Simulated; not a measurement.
# Cr8Ti4, PBE: a self-consistent calculation at fixed positions

Program: an electronic-structure code (development build), plane waves with its own PAW datasets. The cell matches entry 1525361 of the Crystallography Open Database, at 0.989 times its volume per atom.

## Input

Lengths are in Å, energies in eV and positions fractional. Keys for the starting density, mixing and convergence are left out.

```yaml
crystal:
  lattice:
    - [4.913707, 0.0, 0.0]
    - [-2.456853, 4.255398, 0.0]
    - [0.0, 0.0, 7.975309]
  atoms:
    - { symbol: Cr, position: [0.833, 0.666, 0.25] }
    - { symbol: Cr, position: [0.167, 0.833, 0.75] }
    - { symbol: Cr, position: [0.334, 0.167, 0.25] }
    - { symbol: Cr, position: [0.167, 0.334, 0.75] }
    - { symbol: Cr, position: [0.833, 0.167, 0.25] }
    - { symbol: Cr, position: [0.666, 0.833, 0.75] }
    - { symbol: Cr, position: [0.0, 0.0, 0.0] }
    - { symbol: Cr, position: [0.0, 0.0, 0.5] }
    - { symbol: Ti, position: [0.3333, 0.6667, 0.0625] }
    - { symbol: Ti, position: [0.6666, 0.3333, 0.5625] }
    - { symbol: Ti, position: [0.3333, 0.6667, 0.4375] }
    - { symbol: Ti, position: [0.6667, 0.3334, 0.9375] }
kpoints:
  mp_grid: { grid: [4, 4, 3], shift: [0.0, 0.0, 0.5] }
magnetization:
  spin_polarized: false
scf:
  occupations: { method: fermi_dirac }
  lower_state_search: "off"
hamiltonian:
  pseudopotentials: { kind: paw }
  xc: pbe
basis:
  ecutwfc: 420
```

## Result

- Free energy: -37021.7623 eV per cell, -3085.1469 eV per atom (its zero depends on the PAW datasets)
- Energy extrapolated to zero smearing: -37021.6193 eV per cell
- Valence electrons: 160
- k-points at the start of the run: 17
- Spin: not polarised

Electrons near each atom are the smooth valence density's integral over a sphere (radii in Å: Cr 1.40, Ti 1.40). The spheres may overlap, only waves up to 11 Å⁻¹ are summed, and the values aren't ionic charges.

| Atom | Electrons |
|---|---|
| Cr 1 | 13.86 |
| Cr 2 | 13.86 |
| Cr 3 | 13.86 |
| Cr 4 | 13.86 |
| Cr 5 | 13.86 |
| Cr 6 | 13.86 |
| Cr 7 | 13.87 |
| Cr 8 | 13.87 |
| Ti 9 | 10.90 |
| Ti 10 | 10.90 |
| Ti 11 | 10.90 |
| Ti 12 | 10.90 |

Long-wave Fourier components of the smooth valence density, as its integral over the cell times exp(-iG·r), in electrons:

| h k l | d, Å | Re | Im |
|---|---|---|---|
| 0 1 0 | 4.255 | 15.5 | 0.00 |
| 1 0 0 | 4.255 | 15.5 | 0.00 |
| 1 -1 0 | 4.255 | 15.5 | -0.01 |
| 0 0 2 | 3.988 | -19.0 | 0.00 |
| 0 1 1 | 3.754 | -7.32 | 0.00 |
| 0 1 -1 | 3.754 | 7.31 | 0.00 |
| 1 0 1 | 3.754 | 7.32 | 0.00 |
| 1 0 -1 | 3.754 | -7.31 | 0.00 |
| 1 -1 1 | 3.754 | -7.32 | 0.00 |
| 1 -1 -1 | 3.754 | 7.32 | 0.00 |
| 0 1 2 | 2.910 | -0.70 | 0.00 |
| 0 1 -2 | 2.910 | -0.70 | 0.00 |
| 1 0 2 | 2.910 | -0.70 | 0.00 |
| 1 0 -2 | 2.910 | -0.70 | 0.00 |

This state isn't known to be the ground state.
